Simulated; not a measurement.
# Br8Pa2, PBE: a self-consistent calculation at fixed positions

Program: an electronic-structure code (development build), plane waves with its own PAW datasets. The cell is strained, with displaced atoms. It was generated, and needn't be a real material.

## Input

Lengths are in Å, energies in eV and positions fractional. Keys for the starting density, mixing and convergence are left out.

```yaml
crystal:
  lattice:
    - [-4.46425, 4.444674, 4.045013]
    - [4.430511, -4.413212, 3.972707]
    - [4.492306, 4.441268, -4.010122]
  atoms:
    - { symbol: Br, position: [0.322865, 0.821146, 0.56257] }
    - { symbol: Br, position: [0.79356, 0.765223, 0.423192] }
    - { symbol: Br, position: [0.767115, 0.806997, 0.939957] }
    - { symbol: Br, position: [0.791327, 0.298066, 0.061317] }
    - { symbol: Br, position: [0.622194, 0.197887, 0.421536] }
    - { symbol: Br, position: [0.220763, 0.659932, 0.978141] }
    - { symbol: Br, position: [0.255568, 0.159938, 0.060935] }
    - { symbol: Br, position: [0.187001, 0.28669, 0.521645] }
    - { symbol: Pa, position: [0.102298, 0.875378, 0.234942] }
    - { symbol: Pa, position: [0.898082, 0.134992, 0.737076] }
kpoints:
  mp_grid: { grid: [3, 3, 3], shift: [0.0, 0.0, 0.5] }
magnetization:
  spin_polarized: false
scf:
  occupations: { method: fermi_dirac }
  lower_state_search: "off"
hamiltonian:
  pseudopotentials: { kind: paw }
  xc: pbe
basis:
  ecutwfc: 420
```

## Result

- Free energy: -49574.1715 eV per cell, -4957.4171 eV per atom (its zero depends on the PAW datasets)
- Energy extrapolated to zero smearing: -49573.8712 eV per cell
- Valence electrons: 82
- k-points at the start of the run: 14
- Spin: not polarised

Electrons near each atom are the smooth valence density's integral over a sphere (radii in Å: Br 1.40, Pa 1.40). The spheres may overlap, only waves up to 11 Å⁻¹ are summed, and the values aren't ionic charges.

| Atom | Electrons |
|---|---|
| Br 1 | 6.10 |
| Br 2 | 6.18 |
| Br 3 | 6.23 |
| Br 4 | 6.07 |
| Br 5 | 6.10 |
| Br 6 | 6.13 |
| Br 7 | 6.17 |
| Br 8 | 6.10 |
| Pa 9 | 9.75 |
| Pa 10 | 9.62 |

Long-wave Fourier components of the smooth valence density, as its integral over the cell times exp(-iG·r), in electrons:

| h k l | d, Å | Re | Im |
|---|---|---|---|
| 0 0 1 | 6.316 | 0.63 | -3.86 |
| 1 -1 0 | 6.276 | 0.77 | -0.13 |
| 1 0 -1 | 5.989 | 11.0 | -0.26 |
| 1 0 0 | 5.976 | 15.4 | -1.11 |
| 0 1 0 | 5.939 | 16.8 | -0.74 |
| 0 1 -1 | 5.929 | -9.14 | 2.89 |
| 1 -1 -1 | 4.461 | 18.0 | -0.80 |
| 1 -1 1 | 4.443 | -19.2 | -1.86 |
| 1 1 -1 | 4.009 | -0.28 | -0.61 |
| 1 0 -2 | 3.583 | 1.49 | -0.57 |
| 2 -1 -1 | 3.578 | 2.93 | -2.63 |
| 1 0 1 | 3.575 | -0.04 | 0.39 |
| 0 1 1 | 3.571 | 1.97 | 0.55 |
| 2 -1 0 | 3.571 | 1.18 | 4.24 |

This state isn't known to be the ground state.
